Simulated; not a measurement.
# Mo3S4, PBEsol: a self-consistent calculation at fixed positions

Program: an electronic-structure code (development build), plane waves with its own PAW datasets. The cell is a known structure type with other elements put in, at an estimated volume. It was generated, and needn't be a real material.

## Input

Lengths are in Å, energies in eV and positions fractional. Keys for the starting density, mixing and convergence are left out.

```yaml
crystal:
  lattice:
    - [0.0, 3.574826, 0.0]
    - [5.937882, 0.0, 0.0]
    - [-2.815092, 1.787413, -5.875385]
  atoms:
    - { symbol: Mo, position: [0.0, 0.0, 0.0] }
    - { symbol: Mo, position: [0.263, 0.725, 0.474] }
    - { symbol: Mo, position: [0.737, 0.275, 0.526] }
    - { symbol: S, position: [0.3635, 0.9915, 0.273] }
    - { symbol: S, position: [0.6365, 0.0085, 0.727] }
    - { symbol: S, position: [0.876, 0.444, 0.248] }
    - { symbol: S, position: [0.124, 0.556, 0.752] }
kpoints:
  mp_grid: { grid: [5, 4, 3], shift: [0.5, 0.5, 0.0] }
magnetization:
  spin_polarized: false
scf:
  occupations: { method: gaussian, width: 0.1508 }
  lower_state_search: "off"
hamiltonian:
  pseudopotentials: { kind: paw }
  xc: pbesol
basis:
  ecutwfc: 420
```

## Result

- Free energy: -18235.0700 eV per cell, -2605.0100 eV per atom (its zero depends on the PAW datasets)
- Energy extrapolated to zero smearing: -18235.0317 eV per cell
- Valence electrons: 66
- k-points at the start of the run: 30
- Spin: not polarised

Electrons near each atom are the smooth valence density's integral over a sphere (radii in Å: Mo 1.40, S 1.32). The spheres may overlap, only waves up to 11 Å⁻¹ are summed, and the values aren't ionic charges.

| Atom | Electrons |
|---|---|
| Mo 1 | 12.68 |
| Mo 2 | 12.72 |
| Mo 3 | 12.72 |
| S 4 | 5.55 |
| S 5 | 5.55 |
| S 6 | 5.55 |
| S 7 | 5.55 |

Long-wave Fourier components of the smooth valence density, as its integral over the cell times exp(-iG·r), in electrons:

| h k l | d, Å | Re | Im |
|---|---|---|---|
| 0 0 1 | 5.875 | -12.6 | 0.00 |
| 0 1 0 | 5.355 | 8.27 | 0.00 |
| 0 1 -1 | 5.243 | 12.3 | 0.00 |
| 1 0 0 | 3.420 | 7.62 | 0.00 |
| 1 0 1 | 3.420 | 7.62 | 0.00 |
| 0 1 1 | 3.309 | 11.0 | 0.00 |
| 0 1 -2 | 3.231 | 11.0 | 0.00 |
| 1 1 0 | 3.062 | 18.0 | 0.00 |
| 1 -1 1 | 3.062 | 18.0 | 0.00 |
| 0 2 -1 | 2.968 | 18.0 | 0.00 |
| 0 0 2 | 2.938 | 12.0 | 0.00 |
| 1 1 1 | 2.731 | -13.4 | 0.00 |
| 1 -1 0 | 2.731 | -13.4 | 0.00 |
| 1 1 -1 | 2.701 | 0.70 | 0.00 |

This state isn't known to be the ground state.
